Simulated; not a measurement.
# P2Lu, a composed functional: a self-consistent calculation at fixed positions

Program: an electronic-structure code (development build), plane waves with its own PAW datasets. The cell is a known structure type with other elements put in, then strained and with its atoms displaced. It was generated, and needn't be a real material.

## Input

Lengths are in Å, energies in eV and positions fractional. Keys for the starting density, mixing and convergence are left out.

```yaml
crystal:
  lattice:
    - [4.630071, -0.073667, -0.043287]
    - [-2.378833, 4.081929, 0.018836]
    - [-0.028297, -0.002119, 3.141276]
  atoms:
    - { symbol: P, position: [0.36391, 0.631047, 0.444905] }
    - { symbol: P, position: [0.642151, 0.325351, 0.558475] }
    - { symbol: Lu, position: [0.094423, 0.050494, 0.97454] }
kpoints:
  mp_grid: { grid: [5, 5, 6], shift: [0.0, 0.0, 0.0] }
magnetization:
  spin_polarized: false
scf:
  occupations: { method: fermi_dirac, width: 0.0249 }
  lower_state_search: "off"
hamiltonian:
  pseudopotentials: { kind: paw }
  xc: { exchange: r2scan, correlation: pbe }
basis:
  ecutwfc: 500
```

## Result

- Free energy: -16260.3671 eV per cell, -5420.1224 eV per atom (its zero depends on the PAW datasets)
- Energy extrapolated to zero smearing: -16260.3652 eV per cell
- Valence electrons: 35
- k-points at the start of the run: 76
- Spin: not polarised

Electrons near each atom are the smooth valence density's integral over a sphere (radii in Å: P 1.39, Lu 1.40). The spheres may overlap, only waves up to 11 Å⁻¹ are summed, and the values aren't ionic charges.

| Atom | Electrons |
|---|---|
| P 1 | 4.44 |
| P 2 | 4.53 |
| Lu 3 | 22.93 |

Long-wave Fourier components of the smooth valence density, as its integral over the cell times exp(-iG·r), in electrons:

| h k l | d, Å | Re | Im |
|---|---|---|---|
| 1 -1 0 | 4.073 | 17.6 | -5.21 |
| 0 1 0 | 4.044 | 15.5 | -6.73 |
| 1 0 0 | 3.963 | 12.6 | -11.0 |
| 0 0 1 | 3.141 | 13.7 | 2.86 |
| 1 -1 -1 | 2.506 | 13.5 | -6.41 |
| 0 1 -1 | 2.483 | 13.9 | -6.88 |
| 1 0 -1 | 2.482 | 12.7 | -10.3 |
| 0 1 1 | 2.478 | 16.5 | -2.16 |
| 1 -1 1 | 2.469 | 16.2 | -1.91 |
| 1 0 1 | 2.442 | 14.2 | -6.32 |
| 1 -2 0 | 2.362 | 16.2 | 0.11 |
| 2 -1 0 | 2.314 | 10.7 | -11.2 |
| 1 1 0 | 2.298 | 10.0 | -11.0 |
| 2 -2 0 | 2.036 | 10.3 | -6.53 |

This state isn't known to be the ground state.
